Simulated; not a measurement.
# F4Au, a composed functional: a self-consistent calculation at fixed positions

Program: an electronic-structure code (development build), plane waves with its own PAW datasets. The system is an isolated atom, molecule or cluster in a periodic box.

## Input

Lengths are in Å, energies in eV and positions fractional. Keys for the starting density, mixing and convergence are left out.

```yaml
crystal:
  lattice:
    - [12.182254, 0.0, 0.0]
    - [0.0, 13.705921, 0.0]
    - [0.0, 0.0, 12.646271]
  atoms:
    - { symbol: F, position: [0.596498458, 0.516179985, 0.627956065], spin: 0.2 }
    - { symbol: F, position: [0.54088849, 0.633712352, 0.468418829], spin: 0.2 }
    - { symbol: F, position: [0.453827708, 0.366287648, 0.541569001], spin: 0.2 }
    - { symbol: F, position: [0.403501542, 0.487028439, 0.372043935], spin: 0.2 }
    - { symbol: Au, position: [0.491226956, 0.500987167, 0.503364273], spin: 0.2 }
kpoints:
  mp_grid: { grid: [1, 1, 1], shift: [0.0, 0.0, 0.0] }
magnetization:
  spin_polarized: true
scf:
  occupations: { method: fermi_dirac, width: 0.042 }
hamiltonian:
  pseudopotentials: { kind: paw }
  xc:
    exchange: { pbe: { weight: 1.0, kappa: 1.276, mu: 0.262 } }
    correlation: pbe
basis:
  ecutwfc: 420
```

## Result

- Free energy: -16481.2194 eV per cell, -3296.2439 eV per atom (its zero depends on the PAW datasets)
- Energy extrapolated to zero smearing: -16481.1974 eV per cell
- Valence electrons: 47
- k-points at the start of the run: 1
- Spin: collinear
- Total spin moment of the cell: about 1.0 μB

Electrons near each atom are the smooth valence density's integral over a sphere (radii in Å: F 0.96, Au 1.40). The spheres may overlap, only waves up to 11 Å⁻¹ are summed, and the values aren't ionic charges. The spin moments are the program's own, from other spheres that don't overlap.

| Atom | Electrons | Spin moment, μB |
|---|---|---|
| F 1 | 6.54 | 0.15 |
| F 2 | 6.57 | 0.15 |
| F 3 | 6.57 | 0.16 |
| F 4 | 6.56 | 0.15 |
| Au 5 | 17.84 | 0.27 |

Long-wave Fourier components of the smooth valence density, as its integral over the cell times exp(-iG·r), in electrons:

| h k l | d, Å | Re | Im |
|---|---|---|---|
| 0 1 0 | 13.706 | -41.4 | 0.26 |
| 0 0 1 | 12.646 | -41.3 | 0.81 |
| 1 0 0 | 12.182 | -42.8 | -1.19 |
| 0 1 1 | 9.294 | 37.4 | -0.93 |
| 0 1 -1 | 9.294 | 34.5 | 0.37 |
| 1 1 0 | 9.105 | 34.0 | 0.83 |
| 1 -1 0 | 9.105 | 41.0 | 1.37 |
| 1 0 1 | 8.774 | 33.2 | 0.37 |
| 1 0 -1 | 8.774 | 42.9 | 1.89 |
| 1 1 1 | 7.389 | -26.4 | -0.31 |
| 1 1 -1 | 7.389 | -33.4 | -1.18 |
| 1 -1 1 | 7.389 | -29.7 | -0.56 |
| 1 -1 -1 | 7.389 | -42.7 | -2.14 |
| 0 2 0 | 6.853 | 28.4 | -0.48 |

This state isn't known to be the ground state.
